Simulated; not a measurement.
# Sn2Ni2Co2, r2SCAN with spin-orbit coupling: a self-consistent calculation at fixed positions

Program: an electronic-structure code (development build), plane waves with its own PAW datasets. The cell is strained, with displaced atoms. It was generated, and needn't be a real material.

## Input

Lengths are in Å, energies in eV and positions fractional. Keys for the starting density, mixing and convergence are left out.

```yaml
crystal:
  lattice:
    - [1.997561, 3.664882, 0.027767]
    - [-1.936766, 3.629782, -0.051509]
    - [0.100212, -0.017327, 4.959563]
  atoms:
    - { symbol: Sn, position: [0.349956, 0.323676, 0.23975] }
    - { symbol: Sn, position: [0.674093, 0.665562, 0.748927] }
    - { symbol: Ni, position: [0.344282, 0.343343, 0.744997] }
    - { symbol: Ni, position: [0.658354, 0.68186, 0.24666] }
    - { symbol: Co, position: [0.002551, 0.99906, 0.007872] }
    - { symbol: Co, position: [0.99589, 0.001413, 0.498281] }
kpoints:
  mp_grid: { grid: [5, 5, 4], shift: [0.0, 0.5, 0.5] }
magnetization:
  noncollinear: true
  spin_orbit: true
scf:
  occupations: { method: gaussian, width: 0.2974 }
hamiltonian:
  pseudopotentials: { kind: paw_fr }
  xc: r2scan
basis:
  ecutwfc: 500
```

## Result

- Free energy: -34002.9276 eV per cell, -5667.1546 eV per atom (its zero depends on the PAW datasets)
- Energy extrapolated to zero smearing: -34002.8272 eV per cell
- Valence electrons: 98
- k-points at the start of the run: 50
- Spin: spinor wavefunctions, with every site's spin moment under 0.01 μB

Electrons near each atom are the smooth valence density's integral over a sphere (radii in Å: Sn 1.40, Ni 1.38, Co 1.39). The spheres may overlap, only waves up to 11 Å⁻¹ are summed, and the values aren't ionic charges.

| Atom | Electrons |
|---|---|
| Sn 1 | 13.00 |
| Sn 2 | 12.92 |
| Ni 3 | 18.44 |
| Ni 4 | 18.48 |
| Co 5 | 17.15 |
| Co 6 | 17.11 |

Long-wave Fourier components of the smooth valence density, as its integral over the cell times exp(-iG·r), in electrons:

| h k l | d, Å | Re | Im |
|---|---|---|---|
| 0 0 1 | 4.956 | 0.46 | -0.90 |
| 1 1 0 | 3.647 | 4.58 | 1.69 |
| 1 0 0 | 3.486 | 1.44 | 1.00 |
| 0 1 0 | 3.436 | 4.30 | 0.79 |
| 1 1 -1 | 2.948 | 9.87 | -1.24 |
| 1 1 1 | 2.927 | -10.3 | 0.30 |
| 1 0 1 | 2.896 | 8.81 | -0.32 |
| 0 1 -1 | 2.876 | -9.66 | 3.39 |
| 1 0 -1 | 2.809 | -9.23 | -0.45 |
| 0 1 1 | 2.774 | 9.48 | -2.73 |
| 0 0 2 | 2.478 | -15.6 | -3.14 |
| 2 1 0 | 2.084 | 52.2 | -3.18 |
| 1 1 -2 | 2.057 | 34.0 | -1.07 |
| 1 2 0 | 2.052 | 51.4 | -3.61 |

A later search on this cell and these settings reached a lower state, so the state above isn't the ground state.
